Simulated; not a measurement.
# Co2Br6Rb2, LDA +U: a self-consistent calculation at fixed positions

Program: an electronic-structure code (development build), plane waves with its own PAW datasets. The cell is a known structure type with other elements put in, at an estimated volume. It was generated, and needn't be a real material.

## Input

Lengths are in Å, energies in eV and positions fractional. Keys for the starting density, mixing and convergence are left out.

```yaml
crystal:
  lattice:
    - [5.22923126, 0.0, 0.0]
    - [0.0, 5.22923126, 0.0]
    - [0.0, 0.0, 10.45846252]
  symmetry: { detect: false, time_reversal: true }
  atoms:
    - { symbol: Co, position: [0.0, 0.0, 0.0], spin: 3.0 }
    - { symbol: Co, position: [0.0, 0.0, 0.5], spin: -3.0 }
    - { symbol: Br, position: [0.5, 0.0, 0.0] }
    - { symbol: Br, position: [0.5, 0.0, 0.5] }
    - { symbol: Br, position: [0.0, 0.5, 0.0] }
    - { symbol: Br, position: [0.0, 0.5, 0.5] }
    - { symbol: Br, position: [0.0, 0.0, 0.25] }
    - { symbol: Br, position: [0.0, 0.0, 0.75] }
    - { symbol: Rb, position: [0.5, 0.5, 0.25] }
    - { symbol: Rb, position: [0.5, 0.5, 0.75] }
kpoints:
  mp_grid: { grid: [4, 4, 2], shift: [0.5, 0.5, 0.5] }
magnetization:
  spin_polarized: true
scf:
  occupations: { method: gaussian, width: 0.0393 }
  lower_state_search: "off"
hamiltonian:
  pseudopotentials: { kind: paw }
  xc: lda
  hubbard:
    projectors: all-electron-ortho-atomic
    sites: [{ l: d, u_eff: 2.28, site: 0 }, { l: d, u_eff: 2.28, site: 1 }]
basis:
  ecutwfc: 420
```

## Result

- Free energy: -32635.9673 eV per cell, -3263.5967 eV per atom (its zero depends on the PAW datasets)
- Energy extrapolated to zero smearing: -32635.9673 eV per cell
- Valence electrons: 94
- k-points at the start of the run: 16
- Spin: collinear
- Total spin moment of the cell: about 0.0 μB

Electrons near each atom are the smooth valence density's integral over a sphere (radii in Å: Co 1.39, Br 1.40, Rb 1.40). The spheres may overlap, only waves up to 11 Å⁻¹ are summed, and the values aren't ionic charges. The spin moments are the program's own, from other spheres that don't overlap.

| Atom | Electrons | Spin moment, μB |
|---|---|---|
| Co 1 | 15.99 | 2.49 |
| Co 2 | 15.99 | -2.49 |
| Br 3 | 6.07 | 0.07 |
| Br 4 | 6.07 | -0.07 |
| Br 5 | 6.07 | 0.07 |
| Br 6 | 6.07 | -0.07 |
| Br 7 | 6.06 | 0.00 |
| Br 8 | 6.06 | 0.00 |
| Rb 9 | 7.39 | 0.00 |
| Rb 10 | 7.39 | 0.00 |

Long-wave Fourier components of the smooth valence density, as the integral over the cell of the density times exp(-iG·r), in electrons:

| h k l | d, Å | Re | Im |
|---|---|---|---|
| 0 0 2 | 5.229 | 27.2 | 0.00 |
| 0 1 0 | 5.229 | 27.2 | 0.00 |
| 1 0 0 | 5.229 | 27.2 | 0.00 |
| 0 1 2 | 3.698 | 29.6 | 0.00 |
| 0 1 -2 | 3.698 | 29.6 | 0.00 |
| 1 0 2 | 3.698 | 29.6 | 0.00 |
| 1 0 -2 | 3.698 | 29.6 | 0.00 |
| 1 1 0 | 3.698 | 29.6 | 0.00 |
| 1 -1 0 | 3.698 | 29.5 | 0.00 |
| 1 1 2 | 3.019 | -0.79 | 0.00 |
| 1 1 -2 | 3.019 | -0.79 | 0.00 |
| 1 -1 2 | 3.019 | -0.81 | 0.00 |
| 1 -1 -2 | 3.019 | -0.81 | 0.00 |
| 0 1 3 | 2.901 | -0.06 | 0.00 |

This state isn't known to be the ground state.
